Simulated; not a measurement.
# V2P2, a composed functional: a self-consistent calculation at fixed positions

Program: an electronic-structure code (development build), plane waves with its own PAW datasets. The cell is a slab in vacuum. It was generated, and needn't be a real material.

## Input

Lengths are in Å, energies in eV and positions fractional. Keys for the starting density, mixing and convergence are left out.

```yaml
crystal:
  lattice:
    - [3.360416, 0.0, 0.0]
    - [0.551028, -6.306321, 0.0]
    - [0.0, 0.0, 19.11342086]
  atoms:
    - { symbol: V, position: [0.113235, 0.964159, 0.44471369] }
    - { symbol: V, position: [0.055617, 0.501221, 0.45947885] }
    - { symbol: P, position: [0.567747, 0.273014, 0.49273748] }
    - { symbol: P, position: [0.06204, 0.765878, 0.55528631] }
kpoints:
  mp_grid: { grid: [5, 3, 1], shift: [0.0, 0.0, 0.0] }
magnetization:
  spin_polarized: false
scf:
  occupations: { method: gaussian, width: 0.1251 }
  lower_state_search: "off"
hamiltonian:
  pseudopotentials: { kind: paw }
  xc:
    exchange: { pbe: { weight: 1.0, kappa: 0.653, mu: 0.1144 } }
    correlation: lyp
efield:
  axis: 3
  dipole_correction: true
  amplitude: 0.254
basis:
  ecutwfc: 420
```

## Result

- Free energy: -7224.5803 eV per cell, -1806.1451 eV per atom (its zero depends on the PAW datasets)
- Energy extrapolated to zero smearing: -7224.5434 eV per cell
- Valence electrons: 36
- k-points at the start of the run: 8
- Spin: not polarised

Electrons near each atom are the smooth valence density's integral over a sphere (radii in Å: V 1.40, P 1.39). The spheres may overlap, only waves up to 11 Å⁻¹ are summed, and the values aren't ionic charges.

| Atom | Electrons |
|---|---|
| V 1 | 11.71 |
| V 2 | 12.10 |
| P 3 | 4.53 |
| P 4 | 4.10 |

Long-wave Fourier components of the smooth valence density, as the integral over the cell of the density times exp(-iG·r), in electrons:

| h k l | d, Å | Re | Im |
|---|---|---|---|
| 0 0 1 | 19.113 | -33.9 | -6.15 |
| 0 0 2 | 9.557 | 28.1 | 11.4 |
| 0 0 3 | 6.371 | -20.2 | -15.0 |
| 0 1 0 | 6.306 | -0.53 | 2.68 |
| 0 1 1 | 5.989 | 0.27 | -2.98 |
| 0 1 -1 | 5.989 | 1.37 | -1.53 |
| 0 1 2 | 5.264 | -0.69 | 2.32 |
| 0 1 -2 | 5.264 | -2.55 | -0.05 |
| 0 0 4 | 4.778 | 11.6 | 16.9 |
| 0 1 3 | 4.482 | 1.64 | -0.90 |
| 0 1 -3 | 4.482 | 3.70 | 1.50 |
| 0 0 5 | 3.823 | -3.68 | -16.9 |
| 0 1 4 | 3.808 | -2.80 | -0.91 |
| 0 1 -4 | 3.808 | -4.54 | -2.34 |

This state isn't known to be the ground state.
